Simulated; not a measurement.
# Zr2Ag4, PBEsol: a self-consistent calculation at fixed positions

Program: an electronic-structure code (development build), plane waves with its own PAW datasets. The cell is a known structure type with other elements put in, then strained and with its atoms displaced. It was generated, and needn't be a real material.

## Input

Lengths are in Å, energies in eV and positions fractional. Keys for the starting density, mixing and convergence are left out.

```yaml
crystal:
  lattice:
    - [0.091671, 3.934629, 3.999014]
    - [3.948817, 0.090587, 4.000099]
    - [4.00118, 3.988077, 0.038224]
  atoms:
    - { symbol: Zr, position: [0.007369, 0.983415, 0.029661] }
    - { symbol: Zr, position: [0.251375, 0.304752, 0.24663] }
    - { symbol: Ag, position: [0.544988, 0.608177, 0.741946] }
    - { symbol: Ag, position: [0.068926, 0.631016, 0.645159] }
    - { symbol: Ag, position: [0.574726, 0.612797, 0.151223] }
    - { symbol: Ag, position: [0.611405, 0.120641, 0.563606] }
kpoints:
  mp_grid: { grid: [4, 4, 4], shift: [0.0, 0.5, 0.5] }
magnetization:
  spin_polarized: false
scf:
  occupations: { method: fermi_dirac, width: 0.0277 }
  lower_state_search: "off"
hamiltonian:
  pseudopotentials: { kind: paw }
  xc: pbesol
basis:
  ecutwfc: 420
```

## Result

- Free energy: -38343.9211 eV per cell, -6390.6535 eV per atom (its zero depends on the PAW datasets)
- Energy extrapolated to zero smearing: -38343.9106 eV per cell
- Valence electrons: 100
- k-points at the start of the run: 32
- Spin: not polarised

Electrons near each atom are the smooth valence density's integral over a sphere (radii in Å: Zr 1.40, Ag 1.40). The spheres may overlap, only waves up to 11 Å⁻¹ are summed, and the values aren't ionic charges.

| Atom | Electrons |
|---|---|
| Zr 1 | 9.87 |
| Zr 2 | 9.92 |
| Ag 3 | 18.34 |
| Ag 4 | 18.18 |
| Ag 5 | 18.34 |
| Ag 6 | 18.27 |

Long-wave Fourier components of the smooth valence density, as its integral over the cell times exp(-iG·r), in electrons:

| h k l | d, Å | Re | Im |
|---|---|---|---|
| 1 1 1 | 4.636 | 2.08 | -25.0 |
| 0 0 1 | 4.578 | -7.25 | 11.4 |
| 0 1 0 | 4.495 | -17.9 | 13.7 |
| 1 0 0 | 4.494 | -18.4 | 6.15 |
| 1 1 0 | 3.980 | 8.44 | 6.19 |
| 0 1 1 | 3.927 | -15.4 | 3.55 |
| 1 0 1 | 3.914 | -2.42 | -0.39 |
| 1 1 2 | 2.824 | 10.1 | 15.0 |
| 1 2 1 | 2.809 | 10.4 | -3.92 |
| 2 1 1 | 2.804 | 9.18 | -0.59 |
| 1 0 -1 | 2.782 | 4.69 | -2.70 |
| 0 1 -1 | 2.778 | 7.03 | 10.9 |
| 1 -1 0 | 2.723 | 9.52 | 3.08 |
| 2 2 1 | 2.414 | 21.5 | -9.79 |

This state isn't known to be the ground state.
